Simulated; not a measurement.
# Sm3Pd3Hg3, a composed functional: a self-consistent calculation at fixed positions

Program: an electronic-structure code (development build), plane waves with its own PAW datasets. The cell is strained, with displaced atoms. It was generated, and needn't be a real material.

## Input

Lengths are in Å, energies in eV and positions fractional. Keys for the starting density, mixing and convergence are left out.

```yaml
crystal:
  lattice:
    - [3.734299, 6.460656, -0.002459]
    - [-3.726676, 6.456255, -0.000824]
    - [-0.000818, -0.000948, 3.729422]
  atoms:
    - { symbol: Sm, position: [0.577121, 0.457823, 0.545012] }
    - { symbol: Sm, position: [0.395014, 0.018441, 0.514898] }
    - { symbol: Sm, position: [0.994749, 0.598918, 0.503763] }
    - { symbol: Pd, position: [0.971813, 0.006806, 0.473086] }
    - { symbol: Pd, position: [0.336603, 0.331506, 0.005717] }
    - { symbol: Pd, position: [0.681356, 0.661066, 0.010555] }
    - { symbol: Hg, position: [0.255578, 0.752615, 0.975481] }
    - { symbol: Hg, position: [0.75603, 0.990583, 0.003156] }
    - { symbol: Hg, position: [0.996161, 0.305225, 0.022084] }
kpoints:
  mp_grid: { grid: [3, 3, 5], shift: [0.5, 0.0, 0.5] }
magnetization:
  spin_polarized: false
scf:
  occupations: { method: fermi_dirac, width: 0.0242 }
  lower_state_search: standard
hamiltonian:
  pseudopotentials: { kind: paw }
  xc: { exchange: r2scan, correlation: pbe }
basis:
  ecutwfc: 500
```

## Result

- Free energy: -87194.5768 eV per cell, -9688.2863 eV per atom (its zero depends on the PAW datasets)
- Energy extrapolated to zero smearing: -87194.5652 eV per cell
- Valence electrons: 162
- k-points at the start of the run: 23
- Spin: not polarised

Electrons near each atom are the smooth valence density's integral over a sphere (radii in Å: Sm 1.40, Pd 1.40, Hg 1.40). The spheres may overlap, only waves up to 11 Å⁻¹ are summed, and the values aren't ionic charges.

| Atom | Electrons |
|---|---|
| Sm 1 | 13.87 |
| Sm 2 | 13.80 |
| Sm 3 | 13.91 |
| Pd 4 | 17.57 |
| Pd 5 | 17.52 |
| Pd 6 | 17.68 |
| Hg 7 | 18.84 |
| Hg 8 | 18.91 |
| Hg 9 | 18.91 |

Long-wave Fourier components of the smooth valence density, as its integral over the cell times exp(-iG·r), in electrons:

| h k l | d, Å | Re | Im |
|---|---|---|---|
| 1 0 0 | 6.464 | 9.51 | 2.60 |
| 1 1 0 | 6.458 | 1.29 | 0.29 |
| 0 1 0 | 6.457 | 1.01 | 3.84 |
| 2 1 0 | 3.731 | 6.52 | -4.54 |
| 1 -1 0 | 3.731 | 13.6 | 8.47 |
| 0 0 1 | 3.729 | 26.3 | 0.43 |
| 1 2 0 | 3.727 | 12.7 | 24.7 |
| 2 0 0 | 3.232 | 1.45 | 10.4 |
| 1 0 -1 | 3.231 | -6.94 | 6.31 |
| 1 1 -1 | 3.230 | -8.92 | -2.35 |
| 0 1 1 | 3.230 | -11.8 | -3.14 |
| 1 0 1 | 3.229 | -2.13 | -6.02 |
| 0 1 -1 | 3.229 | -5.97 | 2.59 |
| 2 2 0 | 3.229 | 6.32 | 5.73 |

This state isn't known to be the ground state.
